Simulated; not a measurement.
# S2KCr, HSE06: a self-consistent calculation at fixed positions

Program: an electronic-structure code (development build), plane waves with its own PAW datasets. The cell matches entry 1538538 of the Crystallography Open Database, at 0.999 times its volume per atom.

## Input

Lengths are in Å, energies in eV and positions fractional. Keys for the starting density, mixing and convergence are left out.

```yaml
crystal:
  lattice:
    - [3.616266, 0.0, 0.0]
    - [-1.808133, 3.131778, 0.0]
    - [0.0, -2.087849, 7.049949]
  atoms:
    - { symbol: S, position: [0.276, 0.552, 0.828] }
    - { symbol: S, position: [0.724, 0.448, 0.172] }
    - { symbol: K, position: [0.5, 0.0, 0.5] }
    - { symbol: Cr, position: [0.0, 0.0, 0.0], spin: 3.0 }
kpoints:
  mp_grid: { grid: [4, 4, 2], shift: [0, 0, 0] }
magnetization:
  spin_polarized: true
scf:
  occupations: { method: fermi_dirac, width: 0.0142 }
hamiltonian:
  pseudopotentials: { kind: paw }
  xc: hse06
basis:
  ecutwfc: 420
```

## Result

The hybrid ran on the mesh above. Its free energy and density were then corrected to a 6×6×3 mesh, by adding the change that a PBE run showed between the two meshes.

- Free energy: -6725.1969 eV per cell, -1681.2992 eV per atom (its zero depends on the PAW datasets)
- Valence electrons: 35
- k-points at the start of the run: 14
- Spin: collinear
- Total spin moment of the cell: about 3.0 μB

Electrons near each atom are the smooth valence density's integral over a sphere (radii in Å: S 1.32, K 1.40, Cr 1.40). The spheres may overlap, only waves up to 11 Å⁻¹ are summed, and the values aren't ionic charges. The spin moments are the program's own, from other spheres that don't overlap.

| Atom | Electrons | Spin moment, μB |
|---|---|---|
| S 1 | 5.48 | -0.09 |
| S 2 | 5.48 | -0.09 |
| K 3 | 7.89 | 0.00 |
| Cr 4 | 13.35 | 2.86 |

Long-wave Fourier components of the smooth valence density, as its integral over the cell times exp(-iG·r), in electrons:

| h k l | d, Å | Re | Im |
|---|---|---|---|
| 0 0 1 | 7.050 | 9.93 | 0.00 |
| 0 0 2 | 3.525 | 12.0 | 0.00 |
| 1 0 0 | 3.098 | 3.38 | 0.00 |
| 1 -1 0 | 3.098 | 3.38 | 0.00 |
| 0 1 -1 | 3.098 | 3.38 | 0.00 |
| 1 0 -1 | 3.003 | 9.27 | 0.00 |
| 1 -1 1 | 3.003 | 9.27 | 0.00 |
| 0 1 0 | 3.003 | 9.27 | 0.00 |
| 1 0 1 | 2.695 | 16.7 | 0.00 |
| 1 -1 -1 | 2.695 | 16.7 | 0.00 |
| 0 1 -2 | 2.695 | 16.7 | 0.00 |
| 1 0 -2 | 2.517 | 1.36 | 0.00 |
| 1 -1 2 | 2.517 | 1.36 | 0.00 |
| 0 1 1 | 2.517 | 1.36 | 0.00 |

This state isn't known to be the ground state. A hybrid can settle in a wrong state on a partly filled d or f shell, so these values are doubtful.
